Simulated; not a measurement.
# MnSnIr, a composed functional: a self-consistent calculation at fixed positions

Program: an electronic-structure code (development build), plane waves with its own PAW datasets. The cell is strained, with displaced atoms. It was generated, and needn't be a real material.

## Input

Lengths are in Å, energies in eV and positions fractional. Keys for the starting density, mixing and convergence are left out.

```yaml
crystal:
  lattice:
    - [0.117646, 3.137625, 3.198685]
    - [3.27542, 0.022546, 3.293785]
    - [3.163216, 3.12052, 0.13475]
  atoms:
    - { symbol: Mn, position: [0.081577, 0.007698, 0.973493], spin: 4.5 }
    - { symbol: Sn, position: [0.31632, 0.222313, 0.188255] }
    - { symbol: Ir, position: [0.51374, 0.513962, 0.463401], spin: -1.0 }
kpoints:
  mp_grid: { grid: [3, 3, 3], shift: [0, 0, 0] }
magnetization:
  spin_polarized: true
scf:
  occupations: { method: gaussian, width: 0.0251 }
hamiltonian:
  pseudopotentials: { kind: paw }
  xc: { preset: r2scan0, exx: 0.091 }
basis:
  ecutwfc: 500
```

## Result

The hybrid ran on the mesh above. Its free energy and density were then corrected to a 5×5×5 mesh, by adding the change that an r2SCAN run showed between the two meshes.

- Free energy: -21888.5565 eV per cell, -7296.1855 eV per atom (its zero depends on the PAW datasets)
- Valence electrons: 46
- k-points at the start of the run: 14
- Spin: collinear
- Total spin moment of the cell: about 4.4 μB

Electrons near each atom are the smooth valence density's integral over a sphere (radii in Å: Mn 1.40, Sn 1.40, Ir 1.40). The spheres may overlap, only waves up to 11 Å⁻¹ are summed, and the values aren't ionic charges. The spin moments are the program's own, from other spheres that don't overlap.

| Atom | Electrons | Spin moment, μB |
|---|---|---|
| Mn 1 | 13.99 | 4.19 |
| Sn 2 | 12.55 | -0.04 |
| Ir 3 | 15.91 | 0.31 |

Long-wave Fourier components of the smooth valence density, as the integral over the cell of the density times exp(-iG·r), in electrons:

| h k l | d, Å | Re | Im |
|---|---|---|---|
| 1 1 1 | 3.743 | -2.74 | 4.34 |
| 0 1 0 | 3.707 | 1.27 | -8.89 |
| 1 0 0 | 3.564 | -5.50 | -13.0 |
| 0 0 1 | 3.538 | 3.34 | -9.27 |
| 1 1 0 | 3.172 | 11.0 | -5.43 |
| 0 1 1 | 3.154 | 13.7 | -1.85 |
| 1 0 1 | 3.118 | 11.7 | -1.87 |
| 1 2 1 | 2.322 | 20.9 | -1.96 |
| 2 1 1 | 2.238 | 17.8 | -8.41 |
| 1 1 2 | 2.219 | 19.7 | 3.04 |
| 1 -1 0 | 2.216 | 19.1 | -7.03 |
| 0 1 -1 | 2.210 | 20.3 | -5.12 |
| 1 0 -1 | 2.160 | 16.5 | -11.3 |
| 2 2 1 | 1.955 | -1.61 | -10.4 |

This state isn't known to be the ground state. The atoms' spin moments are those before the correction to the finer mesh.
